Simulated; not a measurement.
# O6CoReSr2, PBE: a self-consistent calculation at fixed positions

Program: an electronic-structure code (development build), plane waves with its own PAW datasets. The cell is strained, with displaced atoms. It was generated, and needn't be a real material.

## Input

Lengths are in Å, energies in eV and positions fractional. Keys for the starting density, mixing and convergence are left out.

```yaml
crystal:
  lattice:
    - [-0.015559, 5.553066, -0.112332]
    - [5.696812, -0.015559, -0.05548]
    - [2.880277, 2.849034, -4.189863]
  atoms:
    - { symbol: O, position: [0.226191, 0.278898, 0.022005] }
    - { symbol: O, position: [0.272288, 0.750003, 0.008896] }
    - { symbol: O, position: [0.74956, 0.702874, 0.029633] }
    - { symbol: O, position: [0.705172, 0.215942, 0.015278] }
    - { symbol: Co, position: [0.022548, 0.980619, 0.992699] }
    - { symbol: Re, position: [0.461386, 0.497191, 0.052701] }
    - { symbol: Sr, position: [0.73945, 0.228988, 0.480622] }
    - { symbol: Sr, position: [0.230672, 0.769187, 0.487301] }
    - { symbol: O, position: [0.228567, 0.244831, 0.488531] }
    - { symbol: O, position: [0.7204, 0.750586, 0.540373] }
kpoints:
  mp_grid: { grid: [4, 4, 5], shift: [0.5, 0.5, 0.0] }
magnetization:
  spin_polarized: false
scf:
  occupations: { method: fermi_dirac }
  lower_state_search: "off"
hamiltonian:
  pseudopotentials: { kind: paw }
  xc: pbe
basis:
  ecutwfc: 420
```

## Result

- Free energy: -26490.9676 eV per cell, -2649.0968 eV per atom (its zero depends on the PAW datasets)
- Energy extrapolated to zero smearing: -26490.8666 eV per cell
- Valence electrons: 88
- k-points at the start of the run: 40
- Spin: not polarised

Electrons near each atom are the smooth valence density's integral over a sphere (radii in Å: O 0.95, Co 1.39, Re 1.40, Sr 1.40). The spheres may overlap, only waves up to 11 Å⁻¹ are summed, and the values aren't ionic charges.

| Atom | Electrons |
|---|---|
| O 1 | 5.70 |
| O 2 | 5.84 |
| O 3 | 5.73 |
| O 4 | 5.60 |
| Co 5 | 16.66 |
| Re 6 | 14.91 |
| Sr 7 | 8.05 |
| Sr 8 | 8.02 |
| O 9 | 5.80 |
| O 10 | 5.62 |

Long-wave Fourier components of the smooth valence density, as its integral over the cell times exp(-iG·r), in electrons:

| h k l | d, Å | Re | Im |
|---|---|---|---|
| 0 1 1 | 4.723 | -1.46 | 5.83 |
| 1 0 1 | 4.684 | 0.96 | -0.67 |
| 0 1 0 | 4.637 | 4.02 | 1.52 |
| 1 0 0 | 4.514 | 2.44 | -4.57 |
| 0 0 1 | 4.103 | 21.9 | -5.52 |
| 1 -1 0 | 3.987 | 21.1 | -0.41 |
| 1 1 1 | 3.963 | 21.9 | -0.61 |
| 1 1 2 | 2.912 | 19.4 | 2.46 |
| 1 -1 1 | 2.881 | 19.0 | -2.50 |
| 0 2 1 | 2.848 | 19.5 | 0.87 |
| 1 -1 -1 | 2.838 | 17.8 | -0.69 |
| 1 1 0 | 2.792 | 18.7 | 1.33 |
| 2 0 1 | 2.775 | 19.0 | 2.17 |
| 1 0 2 | 2.493 | 7.21 | 1.93 |

This state isn't known to be the ground state.
